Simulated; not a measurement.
# N8Zn4Ge4, a composed functional: a self-consistent calculation at fixed positions

Program: an electronic-structure code (development build), plane waves with its own PAW datasets. The cell is a known structure type with other elements put in, at an estimated volume, with no exact symmetry. It was generated, and needn't be a real material.

## Input

Lengths are in Å, energies in eV and positions fractional. Keys for the starting density, mixing and convergence are left out.

```yaml
crystal:
  lattice:
    - [5.46720169, 2.725e-05, 4.744e-05]
    - [3.23e-05, 6.45591207, 7.368e-05]
    - [4.542e-05, 5.955e-05, 5.20650371]
  atoms:
    - { symbol: "N", position: [0.072472, 0.114573, 0.393898] }
    - { symbol: "N", position: [0.909892, 0.879918, 0.862775] }
    - { symbol: "N", position: [0.406017, 0.60624, 0.867456] }
    - { symbol: "N", position: [0.555046, 0.374897, 0.355945] }
    - { symbol: Zn, position: [0.080032, 0.621443, 0.994744] }
    - { symbol: Zn, position: [0.910929, 0.369794, 0.506896] }
    - { symbol: Zn, position: [0.414967, 0.122005, 0.499652] }
    - { symbol: Zn, position: [0.596756, 0.884738, 0.003488] }
    - { symbol: Ge, position: [0.080265, 0.129724, 0.016257] }
    - { symbol: Ge, position: [0.899328, 0.882096, 0.475407] }
    - { symbol: Ge, position: [0.429226, 0.627972, 0.479789] }
    - { symbol: Ge, position: [0.580264, 0.386812, 0.995235] }
    - { symbol: "N", position: [0.095552, 0.628991, 0.374253] }
    - { symbol: "N", position: [0.887511, 0.373512, 0.887916] }
    - { symbol: "N", position: [0.393733, 0.140138, 0.904516] }
    - { symbol: "N", position: [0.601862, 0.871961, 0.36657] }
kpoints:
  mp_grid: { grid: [4, 3, 4], shift: [0.5, 0.5, 0.0] }
magnetization:
  spin_polarized: false
scf:
  occupations: { method: methfessel_paxton, width: 0.0319 }
  lower_state_search: "off"
hamiltonian:
  pseudopotentials: { kind: paw }
  xc: { exchange: rpbe, correlation: lyp }
basis:
  ecutwfc: 420
```

## Result

- Free energy: -33588.8097 eV per cell, -2099.3006 eV per atom (its zero depends on the PAW datasets)
- Energy extrapolated to zero smearing: -33588.8097 eV per cell
- Valence electrons: 144
- k-points at the start of the run: 24
- Spin: not polarised

Electrons near each atom are the smooth valence density's integral over a sphere (radii in Å: N 1.02, Zn 1.40, Ge 1.40). The spheres may overlap, only waves up to 11 Å⁻¹ are summed, and the values aren't ionic charges.

| Atom | Electrons |
|---|---|
| N 1 | 5.09 |
| N 2 | 4.96 |
| N 3 | 5.03 |
| N 4 | 5.06 |
| Zn 5 | 12.15 |
| Zn 6 | 11.90 |
| Zn 7 | 11.96 |
| Zn 8 | 12.18 |
| Ge 9 | 13.76 |
| Ge 10 | 14.19 |
| Ge 11 | 13.79 |
| Ge 12 | 14.35 |
| N 13 | 4.95 |
| N 14 | 5.10 |
| N 15 | 5.05 |
| N 16 | 5.20 |

Long-wave Fourier components of the smooth valence density, as the integral over the cell of the density times exp(-iG·r), in electrons:

| h k l | d, Å | Re | Im |
|---|---|---|---|
| 0 1 0 | 6.456 | -0.03 | -1.05 |
| 1 0 0 | 5.467 | -0.83 | 2.79 |
| 0 0 1 | 5.207 | 0.86 | -4.24 |
| 1 1 0 | 4.172 | 3.69 | 1.24 |
| 1 -1 0 | 4.172 | 7.55 | 2.30 |
| 0 1 1 | 4.053 | -0.42 | -7.15 |
| 0 1 -1 | 4.053 | -3.92 | -2.76 |
| 1 0 1 | 3.770 | 0.26 | -0.07 |
| 1 0 -1 | 3.770 | 0.98 | -1.18 |
| 1 1 1 | 3.256 | 0.22 | -0.81 |
| 1 -1 -1 | 3.256 | -2.09 | -0.88 |
| 1 -1 1 | 3.256 | 1.22 | -6.33 |
| 1 1 -1 | 3.256 | -1.33 | 0.28 |
| 0 2 0 | 3.228 | 3.10 | 0.03 |

This state isn't known to be the ground state.
